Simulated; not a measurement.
# NaIrZr2F11As3Cl6Sc, r2SCAN: a self-consistent calculation at fixed positions

Program: an electronic-structure code (development build), plane waves with its own PAW datasets. The cell is a stack of two films. It was generated, and needn't be a real material.

## Input

Lengths are in Å, energies in eV and positions fractional. Keys for the starting density, mixing and convergence are left out.

```yaml
crystal:
  lattice:
    - [6.401084, 0.002252, 0.018104]
    - [3.165502, -6.809423, -0.010406]
    - [0.032796, 0.033279, 11.824523]
  atoms:
    - { symbol: Na, position: [0.903496, 0.377407, 0.263434], spin: 0.0 }
    - { symbol: Ir, position: [0.903928, 0.871687, 0.262725], spin: 1.0 }
    - { symbol: Zr, position: [0.317051, 0.031699, 0.039003], spin: 0.0 }
    - { symbol: Zr, position: [0.309033, 0.503567, 0.036557], spin: 0.0 }
    - { symbol: F, position: [0.32494, 0.763236, 0.04129], spin: 0.0 }
    - { symbol: F, position: [0.185434, 0.300327, 0.112004], spin: 0.0 }
    - { symbol: F, position: [0.625402, 0.450533, 0.407301], spin: 0.0 }
    - { symbol: F, position: [0.213758, 0.778393, 0.370881], spin: 0.0 }
    - { symbol: F, position: [0.614824, 0.960688, 0.155152], spin: 0.0 }
    - { symbol: F, position: [0.212678, 0.333479, 0.378619], spin: 0.0 }
    - { symbol: F, position: [0.572043, 0.434846, 0.13666], spin: 0.0 }
    - { symbol: F, position: [0.094297, 0.019971, 0.175198], spin: 0.0 }
    - { symbol: F, position: [0.05241, 0.647945, 0.163769], spin: 0.0 }
    - { symbol: F, position: [0.715769, 0.730268, 0.342608], spin: 0.0 }
    - { symbol: F, position: [0.757118, 0.094611, 0.36569], spin: 0.0 }
    - { symbol: As, position: [0.284737, 0.502112, 0.798979], spin: 0.0 }
    - { symbol: As, position: [0.600572, 0.845271, 0.556955], spin: 0.0 }
    - { symbol: As, position: [0.590921, 0.845291, 0.918754], spin: 0.0 }
    - { symbol: Cl, position: [0.793967, 0.010506, 0.788243], spin: 0.0 }
    - { symbol: Cl, position: [0.627193, 0.319697, 0.558804], spin: 0.0 }
    - { symbol: Cl, position: [0.085447, 0.327556, 0.563859], spin: 0.0 }
    - { symbol: Cl, position: [0.237753, 0.025403, 0.787422], spin: 0.0 }
    - { symbol: Cl, position: [0.090345, 0.866244, 0.553121], spin: 0.0 }
    - { symbol: Cl, position: [0.78265, 0.483267, 0.789871], spin: 0.0 }
    - { symbol: Sc, position: [0.924497, 0.179676, 0.680278], spin: 0.0 }
kpoints:
  mp_grid: { grid: [3, 3, 2], shift: [0.0, 0.5, 0.0] }
magnetization:
  spin_polarized: true
scf:
  occupations: { method: fermi_dirac }
hamiltonian:
  pseudopotentials: { kind: paw }
  xc: r2scan
basis:
  ecutwfc: 500
```

## Result

- Free energy: -53971.0708 eV per cell, -2158.8428 eV per atom (its zero depends on the PAW datasets)
- Energy extrapolated to zero smearing: -53970.9024 eV per cell
- Valence electrons: 225
- k-points at the start of the run: 10
- Spin: collinear

Electrons near each atom are the smooth valence density's integral over a sphere (radii in Å: Na 1.40, Ir 1.40, Zr 1.40, F 0.96, As 1.40, Cl 1.28, Sc 1.40). The spheres may overlap, only waves up to 11 Å⁻¹ are summed, and the values aren't ionic charges. The spin moments are the program's own, from other spheres that don't overlap.

| Atom | Electrons | Spin moment, μB |
|---|---|---|
| Na 1 | 8.21 | 0.00 |
| Ir 2 | 15.76 | 0.17 |
| Zr 3 | 10.38 | 0.09 |
| Zr 4 | 10.10 | -0.03 |
| F 5 | 6.84 | 0.02 |
| F 6 | 6.79 | 0.01 |
| F 7 | 6.54 | -0.46 |
| F 8 | 6.57 | 0.15 |
| F 9 | 6.71 | 0.04 |
| F 10 | 6.50 | -0.51 |
| F 11 | 6.73 | 0.01 |
| F 12 | 6.72 | 0.00 |
| F 13 | 6.80 | 0.01 |
| F 14 | 6.61 | 0.01 |
| F 15 | 6.68 | 0.06 |
| As 16 | 13.58 | 0.68 |
| As 17 | 13.20 | -0.98 |
| As 18 | 14.16 | 0.31 |
| Cl 19 | 6.32 | 0.04 |
| Cl 20 | 6.20 | -0.25 |
| Cl 21 | 6.18 | -0.24 |
| Cl 22 | 6.32 | 0.10 |
| Cl 23 | 6.09 | 0.17 |
| Cl 24 | 6.20 | 0.02 |
| Sc 25 | 10.24 | 0.00 |

Long-wave Fourier components of the smooth valence density, as its integral over the cell times exp(-iG·r), in electrons:

| h k l | d, Å | Re | Im |
|---|---|---|---|
| 0 0 1 | 11.824 | 7.62 | -21.8 |
| 0 1 0 | 6.811 | 12.2 | 14.2 |
| 0 1 -1 | 5.916 | -10.8 | 12.3 |
| 0 0 2 | 5.912 | -12.4 | -6.42 |
| 0 1 1 | 5.887 | 9.25 | 6.81 |
| 1 0 0 | 5.805 | 1.31 | -0.60 |
| 1 1 0 | 5.781 | -1.75 | 2.41 |
| 1 0 1 | 5.227 | -11.1 | -47.9 |
| 1 1 1 | 5.199 | 2.93 | 2.03 |
| 1 0 -1 | 5.196 | -21.6 | -14.8 |
| 1 1 -1 | 5.188 | -22.7 | 1.76 |
| 0 1 -2 | 4.477 | 15.1 | 16.9 |
| 0 1 2 | 4.452 | -11.8 | 1.21 |
| 1 0 2 | 4.158 | -54.6 | -27.9 |

This state isn't known to be the ground state.
